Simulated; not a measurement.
# BaTiO3, a composed functional: a self-consistent calculation at fixed positions

Program: an electronic-structure code (development build), plane waves with its own PAW datasets. The cell matches entry 9014230 of the Crystallography Open Database, at 0.968 times its volume per atom.

## Input

Lengths are in Å, energies in eV and positions fractional. Keys for the starting density, mixing and convergence are left out.

```yaml
crystal:
  lattice:
    - [3.96035192, 0.0, 0.0]
    - [0.01105923, 3.96033214, 0.0]
    - [0.01105923, 0.01102955, 3.96032225]
  atoms:
    - { symbol: Ba, position: [0.0, 0.0, 0.0] }
    - { symbol: Ti, position: [0.488, 0.488, 0.488], spin: 1.0 }
    - { symbol: O, position: [0.5116, 0.5116, 0.0195] }
    - { symbol: O, position: [0.0195, 0.5116, 0.5116] }
    - { symbol: O, position: [0.5116, 0.0195, 0.5116] }
kpoints:
  mp_grid: { grid: [3, 3, 3], shift: [0, 0, 0] }
magnetization:
  spin_polarized: true
scf:
  occupations: { method: fermi_dirac, width: 0.0558 }
hamiltonian:
  pseudopotentials: { kind: paw }
  xc: { preset: r2scan0, exx: 0.392 }
basis:
  ecutwfc: 500
```

## Result

The hybrid ran on the mesh above. Its free energy and density were then corrected to a 5×5×5 mesh, by adding the change that an r2SCAN run showed between the two meshes.

- Free energy: -10180.2645 eV per cell, -2036.0529 eV per atom (its zero depends on the PAW datasets)
- Valence electrons: 40
- k-points at the start of the run: 6
- Spin: collinear, with every site's spin moment under 0.01 μB

Electrons near each atom are the smooth valence density's integral over a sphere (radii in Å: Ba 1.40, Ti 1.40, O 0.95). The spheres may overlap, only waves up to 11 Å⁻¹ are summed, and the values aren't ionic charges.

| Atom | Electrons |
|---|---|
| Ba 1 | 7.43 |
| Ti 2 | 11.94 |
| O 3 | 5.82 |
| O 4 | 5.82 |
| O 5 | 5.82 |

Long-wave Fourier components of the smooth valence density, as its integral over the cell times exp(-iG·r), in electrons:

| h k l | d, Å | Re | Im |
|---|---|---|---|
| 0 0 1 | 3.960 | -8.45 | -0.54 |
| 0 1 0 | 3.960 | -8.45 | -0.54 |
| 1 0 0 | 3.960 | -8.45 | -0.54 |
| 0 1 1 | 2.804 | 5.33 | 2.12 |
| 1 0 1 | 2.804 | 5.33 | 2.12 |
| 1 1 0 | 2.804 | 5.33 | 2.12 |
| 0 1 -1 | 2.796 | 5.26 | 0.00 |
| 1 0 -1 | 2.796 | 5.26 | 0.00 |
| 1 -1 0 | 2.796 | 5.26 | 0.00 |
| 1 1 1 | 2.293 | 6.91 | -4.21 |
| 1 -1 -1 | 2.284 | 7.08 | 1.41 |
| 1 1 -1 | 2.284 | 7.08 | -1.41 |
| 1 -1 1 | 2.284 | 7.08 | -1.41 |
| 0 0 2 | 1.980 | 14.4 | -0.95 |

This state isn't known to be the ground state. A hybrid can settle in a wrong state on a partly filled d or f shell, so these values are doubtful.
